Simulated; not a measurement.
# DyN, a composed functional: a self-consistent calculation at fixed positions

Program: an electronic-structure code (development build), plane waves with its own PAW datasets. The cell is a known structure type with other elements put in, at an estimated volume. It was generated, and needn't be a real material.

## Input

Lengths are in Å, energies in eV and positions fractional. Keys for the starting density, mixing and convergence are left out.

```yaml
crystal:
  lattice:
    - [0.0, 2.42114, 2.42114]
    - [2.42114, 0.0, 2.42114]
    - [2.42114, 2.42114, 0.0]
  atoms:
    - { symbol: Dy, position: [0.0, 0.0, 0.0] }
    - { symbol: "N", position: [0.5, 0.5, 0.5] }
kpoints:
  mp_grid: { grid: [6, 6, 6], shift: [0.0, 0.0, 0.0] }
magnetization:
  spin_polarized: false
scf:
  occupations: { method: fermi_dirac, width: 0.021 }
  lower_state_search: "off"
hamiltonian:
  pseudopotentials: { kind: paw }
  xc:
    exchange: { pbe: { weight: 1.0, kappa: 1.011, mu: 0.1027 } }
    correlation: pbe
basis:
  ecutwfc: 420
```

## Result

- Free energy: -10832.6224 eV per cell, -5416.3112 eV per atom (its zero depends on the PAW datasets)
- Energy extrapolated to zero smearing: -10832.5993 eV per cell
- Valence electrons: 25
- k-points at the start of the run: 16
- Spin: not polarised

Electrons near each atom are the smooth valence density's integral over a sphere (radii in Å: Dy 1.40, N 1.02). The spheres may overlap, only waves up to 11 Å⁻¹ are summed, and the values aren't ionic charges.

| Atom | Electrons |
|---|---|
| Dy 1 | 18.06 |
| N 2 | 4.75 |

Long-wave Fourier components of the smooth valence density, as its integral over the cell times exp(-iG·r), in electrons:

| h k l | d, Å | Re | Im |
|---|---|---|---|
| 0 0 1 | 2.796 | 8.76 | 0.00 |
| 0 1 0 | 2.796 | 8.76 | 0.00 |
| 1 0 0 | 2.796 | 8.76 | 0.00 |
| 1 1 1 | 2.796 | 8.76 | 0.00 |
| 0 1 1 | 2.421 | 13.3 | 0.00 |
| 1 0 1 | 2.421 | 13.3 | 0.00 |
| 1 1 0 | 2.421 | 13.3 | 0.00 |
| 0 1 -1 | 1.712 | 8.27 | 0.00 |
| 1 0 -1 | 1.712 | 8.27 | 0.00 |
| 1 1 2 | 1.712 | 8.27 | 0.00 |
| 1 2 1 | 1.712 | 8.27 | 0.00 |
| 1 -1 0 | 1.712 | 8.27 | 0.00 |
| 2 1 1 | 1.712 | 8.27 | 0.00 |
| 0 1 2 | 1.460 | 4.27 | 0.00 |

This state isn't known to be the ground state.
